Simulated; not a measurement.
# K2Pb8Rh2, a composed functional: a self-consistent calculation at fixed positions

Program: an electronic-structure code (development build), plane waves with its own PAW datasets. The cell is a known structure type with other elements put in, at an estimated volume. It was generated, and needn't be a real material.

## Input

Lengths are in Å, energies in eV and positions fractional. Keys for the starting density, mixing and convergence are left out.

```yaml
crystal:
  lattice:
    - [0.0, 7.07663, 0.0]
    - [7.07663, 0.0, 0.0]
    - [3.538315, 3.538315, -8.232011]
  atoms:
    - { symbol: K, position: [0.375, 0.125, 0.75] }
    - { symbol: K, position: [0.625, 0.875, 0.25] }
    - { symbol: Pb, position: [0.8952, 0.7999, 0.9182] }
    - { symbol: Pb, position: [0.2999, 0.1866, 0.4182] }
    - { symbol: Pb, position: [0.6866, 0.2819, 0.9182] }
    - { symbol: Pb, position: [0.7819, 0.3952, 0.4182] }
    - { symbol: Pb, position: [0.1048, 0.2001, 0.0818] }
    - { symbol: Pb, position: [0.7001, 0.8134, 0.5818] }
    - { symbol: Pb, position: [0.3134, 0.7181, 0.0818] }
    - { symbol: Pb, position: [0.2181, 0.6048, 0.5818] }
    - { symbol: Rh, position: [0.875, 0.625, 0.75] }
    - { symbol: Rh, position: [0.125, 0.375, 0.25] }
kpoints:
  mp_grid: { grid: [3, 3, 3], shift: [0.0, 0.0, 0.5] }
magnetization:
  spin_polarized: false
scf:
  occupations: { method: fermi_dirac }
  lower_state_search: "off"
hamiltonian:
  pseudopotentials: { kind: paw }
  xc: { exchange: r2scan, correlation: pbesol }
basis:
  ecutwfc: 500
```

## Result

- Free energy: -111416.9183 eV per cell, -9284.7432 eV per atom (its zero depends on the PAW datasets)
- Energy extrapolated to zero smearing: -111416.7941 eV per cell
- Valence electrons: 164
- k-points at the start of the run: 6
- Spin: not polarised

Electrons near each atom are the smooth valence density's integral over a sphere (radii in Å: K 1.40, Pb 1.40, Rh 1.40). The spheres may overlap, only waves up to 11 Å⁻¹ are summed, and the values aren't ionic charges.

| Atom | Electrons |
|---|---|
| K 1 | 7.90 |
| K 2 | 7.90 |
| Pb 3 | 12.08 |
| Pb 4 | 12.08 |
| Pb 5 | 12.08 |
| Pb 6 | 12.08 |
| Pb 7 | 12.08 |
| Pb 8 | 12.08 |
| Pb 9 | 12.08 |
| Pb 10 | 12.08 |
| Rh 11 | 16.83 |
| Rh 12 | 16.83 |

Long-wave Fourier components of the smooth valence density, as its integral over the cell times exp(-iG·r), in electrons:

| h k l | d, Å | Re | Im |
|---|---|---|---|
| 0 1 0 | 6.502 | -18.0 | 0.00 |
| 0 1 1 | 6.502 | -18.0 | 0.00 |
| 1 0 0 | 6.502 | 18.0 | 0.00 |
| 1 0 1 | 6.502 | -18.0 | 0.00 |
| 0 1 2 | 4.337 | 34.0 | 0.00 |
| 0 1 -1 | 4.337 | 34.0 | 0.00 |
| 1 0 2 | 4.337 | -34.0 | 0.00 |
| 1 0 -1 | 4.337 | 34.0 | 0.00 |
| 1 1 0 | 4.276 | -38.2 | 0.00 |
| 1 1 2 | 4.276 | 38.2 | 0.00 |
| 1 -1 1 | 4.276 | 38.2 | 0.00 |
| 1 -1 -1 | 4.276 | -38.2 | 0.00 |
| 0 0 2 | 4.116 | 1.50 | 0.00 |
| 0 2 1 | 3.538 | 10.2 | 0.00 |

This state isn't known to be the ground state.
